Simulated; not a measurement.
# La3Co3Zn3Ti, r2SCAN: a self-consistent calculation at fixed positions

Program: an electronic-structure code (development build), plane waves with its own PAW datasets. The cell is a stack of two films. It was generated, and needn't be a real material.

## Input

Lengths are in Å, energies in eV and positions fractional. Keys for the starting density, mixing and convergence are left out.

```yaml
crystal:
  lattice:
    - [4.585086, -0.01547, -0.010908]
    - [-0.012848, 3.7959, -0.003357]
    - [-0.031321, -0.011605, 13.256137]
  atoms:
    - { symbol: La, position: [0.020087, 0.592635, 0.127118] }
    - { symbol: La, position: [0.584717, 0.524202, 0.330567] }
    - { symbol: La, position: [0.966048, 0.573791, 0.569513] }
    - { symbol: Co, position: [0.575818, 0.039804, 0.097176], spin: 3.0 }
    - { symbol: Co, position: [0.052439, 0.108827, 0.35295], spin: 3.0 }
    - { symbol: Co, position: [0.502617, 0.099976, 0.567488], spin: 3.0 }
    - { symbol: Zn, position: [0.521815, 0.028098, 0.904704] }
    - { symbol: Zn, position: [0.44097, 0.638362, 0.772688] }
    - { symbol: Zn, position: [0.95701, 0.697642, 0.88066] }
    - { symbol: Ti, position: [0.918079, 0.209058, 0.780911], spin: -1.0 }
kpoints:
  mp_grid: { grid: [4, 5, 2], shift: [0.0, 0.0, 0.0] }
magnetization:
  spin_polarized: true
scf:
  occupations: { method: fermi_dirac }
hamiltonian:
  pseudopotentials: { kind: paw }
  xc: r2scan
basis:
  ecutwfc: 500
```

## Result

- Free energy: -46665.6856 eV per cell, -4666.5686 eV per atom (its zero depends on the PAW datasets)
- Energy extrapolated to zero smearing: -46665.5580 eV per cell
- Valence electrons: 132
- k-points at the start of the run: 22
- Spin: collinear
- Total spin moment of the cell: about 1.6 μB

Electrons near each atom are the smooth valence density's integral over a sphere (radii in Å: La 1.40, Co 1.39, Zn 1.40, Ti 1.40). The spheres may overlap, only waves up to 11 Å⁻¹ are summed, and the values aren't ionic charges. The spin moments are the program's own, from other spheres that don't overlap.

| Atom | Electrons | Spin moment, μB |
|---|---|---|
| La 1 | 8.25 | -0.16 |
| La 2 | 8.27 | -0.17 |
| La 3 | 8.26 | -0.23 |
| Co 4 | 16.32 | 1.63 |
| Co 5 | 16.30 | 1.63 |
| Co 6 | 16.20 | 1.68 |
| Zn 7 | 11.39 | -0.01 |
| Zn 8 | 11.30 | 0.00 |
| Zn 9 | 11.62 | -0.03 |
| Ti 10 | 10.92 | -0.83 |

Long-wave Fourier components of the smooth valence density, as its integral over the cell times exp(-iG·r), in electrons:

| h k l | d, Å | Re | Im |
|---|---|---|---|
| 0 0 1 | 13.256 | 3.41 | 9.54 |
| 0 0 2 | 6.628 | -3.30 | 8.92 |
| 1 0 0 | 4.585 | -7.94 | 11.4 |
| 0 0 3 | 4.419 | -12.2 | -2.47 |
| 1 0 -1 | 4.340 | -3.35 | 15.2 |
| 1 0 1 | 4.327 | -6.93 | 1.14 |
| 0 1 0 | 3.796 | 22.8 | -7.88 |
| 1 0 -2 | 3.779 | -16.5 | -19.0 |
| 1 0 2 | 3.762 | -8.40 | 24.8 |
| 0 1 -1 | 3.651 | 11.1 | 20.5 |
| 0 1 1 | 3.647 | -4.98 | 7.23 |
| 0 0 4 | 3.314 | -32.7 | -39.9 |
| 0 1 -2 | 3.296 | 18.4 | 0.02 |
| 0 1 2 | 3.291 | 11.9 | -5.22 |

This state isn't known to be the ground state.
